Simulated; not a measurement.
# Mg2Ge2Ag, a composed functional: a self-consistent calculation at fixed positions

Program: an electronic-structure code (development build), plane waves with its own PAW datasets. The cell is a known structure type with other elements put in, then strained and with its atoms displaced. It was generated, and needn't be a real material.

## Input

Lengths are in Å, energies in eV and positions fractional. Keys for the starting density, mixing and convergence are left out.

```yaml
crystal:
  lattice:
    - [-0.035206, 4.490361, 0.025741]
    - [4.398436, -0.035206, 0.003241]
    - [2.177683, 2.196353, -5.365955]
  atoms:
    - { symbol: Mg, position: [0.704418, 0.251707, 0.494965] }
    - { symbol: Mg, position: [0.213864, 0.752125, 0.533202] }
    - { symbol: Ge, position: [0.390424, 0.392017, 0.226339] }
    - { symbol: Ge, position: [0.592479, 0.647683, 0.78839] }
    - { symbol: Ag, position: [0.017795, 0.975297, 0.98884] }
kpoints:
  mp_grid: { grid: [4, 5, 4], shift: [0.0, 0.0, 0.0] }
magnetization:
  spin_polarized: false
scf:
  occupations: { method: fermi_dirac }
  lower_state_search: "off"
hamiltonian:
  pseudopotentials: { kind: paw }
  xc: { exchange: pbe, correlation: lda }
basis:
  ecutwfc: 420
```

## Result

- Free energy: -20176.9164 eV per cell, -4035.3833 eV per atom (its zero depends on the PAW datasets)
- Energy extrapolated to zero smearing: -20176.8885 eV per cell
- Valence electrons: 67
- k-points at the start of the run: 42
- Spin: not polarised

Electrons near each atom are the smooth valence density's integral over a sphere (radii in Å: Mg 1.40, Ge 1.40, Ag 1.40). The spheres may overlap, only waves up to 11 Å⁻¹ are summed, and the values aren't ionic charges.

| Atom | Electrons |
|---|---|
| Mg 1 | 9.06 |
| Mg 2 | 9.03 |
| Ge 3 | 13.06 |
| Ge 4 | 13.11 |
| Ag 5 | 17.89 |

Long-wave Fourier components of the smooth valence density, as its integral over the cell times exp(-iG·r), in electrons:

| h k l | d, Å | Re | Im |
|---|---|---|---|
| 0 0 1 | 5.380 | 4.08 | 2.47 |
| 1 0 0 | 4.161 | -3.64 | -2.80 |
| 1 0 1 | 4.127 | 0.82 | -0.34 |
| 0 1 0 | 4.073 | -0.59 | 4.28 |
| 0 1 1 | 4.069 | -5.92 | 6.79 |
| 1 -1 0 | 3.167 | 18.1 | -3.86 |
| 1 1 1 | 3.117 | 18.5 | -3.07 |
| 1 0 -1 | 2.818 | 18.8 | -1.82 |
| 1 0 2 | 2.787 | 18.1 | -0.35 |
| 0 1 -1 | 2.782 | 24.2 | 0.27 |
| 0 1 2 | 2.777 | 21.5 | 1.35 |
| 1 -1 -1 | 2.738 | 30.2 | 2.25 |
| 1 -1 1 | 2.721 | 25.1 | 0.17 |
| 1 1 0 | 2.708 | 27.1 | 3.62 |

This state isn't known to be the ground state.
